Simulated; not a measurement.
# KAg2PSi4, PBEsol with spin-orbit coupling: a self-consistent calculation at fixed positions

Program: an electronic-structure code (development build), plane waves with its own PAW datasets. The cell is a known structure type with other elements put in, at an estimated volume. It was generated, and needn't be a real material.

## Input

Lengths are in Å, energies in eV and positions fractional. Keys for the starting density, mixing and convergence are left out.

```yaml
crystal:
  lattice:
    - [-3.250236, 3.250236, 3.994546]
    - [3.250236, -3.250236, 3.994546]
    - [3.250236, 3.250236, -3.994546]
  atoms:
    - { symbol: K, position: [0.5, 0.5, 0.0] }
    - { symbol: Ag, position: [0.75, 0.25, 0.5] }
    - { symbol: Ag, position: [0.25, 0.75, 0.5] }
    - { symbol: P, position: [0.0, 0.0, 0.0] }
    - { symbol: Si, position: [0.32111, 0.32111, 0.36262] }
    - { symbol: Si, position: [0.67889, 0.04151, 0.0] }
    - { symbol: Si, position: [0.95849, 0.95849, 0.63738] }
    - { symbol: Si, position: [0.04151, 0.67889, 0.0] }
kpoints:
  mp_grid: { grid: [4, 4, 4], shift: [0.0, 0.0, 0.0] }
magnetization:
  noncollinear: true
  spin_orbit: true
scf:
  occupations: { method: fermi_dirac }
hamiltonian:
  pseudopotentials: { kind: paw_fr }
  xc: pbesol
basis:
  ecutwfc: 420
```

## Result

- Free energy: -19785.7431 eV per cell, -2473.2179 eV per atom (its zero depends on the PAW datasets)
- Energy extrapolated to zero smearing: -19785.6830 eV per cell
- Valence electrons: 68
- k-points at the start of the run: 13
- Spin: spinor wavefunctions, with every site's spin moment under 0.01 μB

Electrons near each atom are the smooth valence density's integral over a sphere (radii in Å: K 1.40, Ag 1.40, P 1.39, Si 1.40). The spheres may overlap, only waves up to 11 Å⁻¹ are summed, and the values aren't ionic charges.

| Atom | Electrons |
|---|---|
| K 1 | 7.92 |
| Ag 2 | 18.17 |
| Ag 3 | 18.17 |
| P 4 | 5.81 |
| Si 5 | 3.49 |
| Si 6 | 3.49 |
| Si 7 | 3.49 |
| Si 8 | 3.49 |

Long-wave Fourier components of the smooth valence density, as its integral over the cell times exp(-iG·r), in electrons:

| h k l | d, Å | Re | Im |
|---|---|---|---|
| 1 0 0 | 5.042 | -0.82 | 0.00 |
| 0 1 0 | 5.042 | -0.82 | 0.00 |
| 0 1 -1 | 5.042 | -0.82 | 0.00 |
| 1 0 -1 | 5.042 | -0.82 | 0.00 |
| 0 0 1 | 4.596 | -19.9 | 0.00 |
| 1 -1 0 | 4.596 | -19.9 | 0.00 |
| 1 1 -1 | 3.994 | -22.1 | 0.00 |
| 1 -1 1 | 3.250 | 30.8 | 0.00 |
| 1 -1 -1 | 3.250 | 30.8 | 0.00 |
| 0 2 -1 | 3.015 | 32.0 | -3.39 |
| 1 1 0 | 3.015 | 32.0 | 3.39 |
| 2 0 -1 | 3.015 | 32.0 | -3.39 |
| 1 1 -2 | 3.015 | 32.0 | 3.39 |
| 0 1 1 | 2.732 | -3.63 | 1.57 |

This state isn't known to be the ground state.
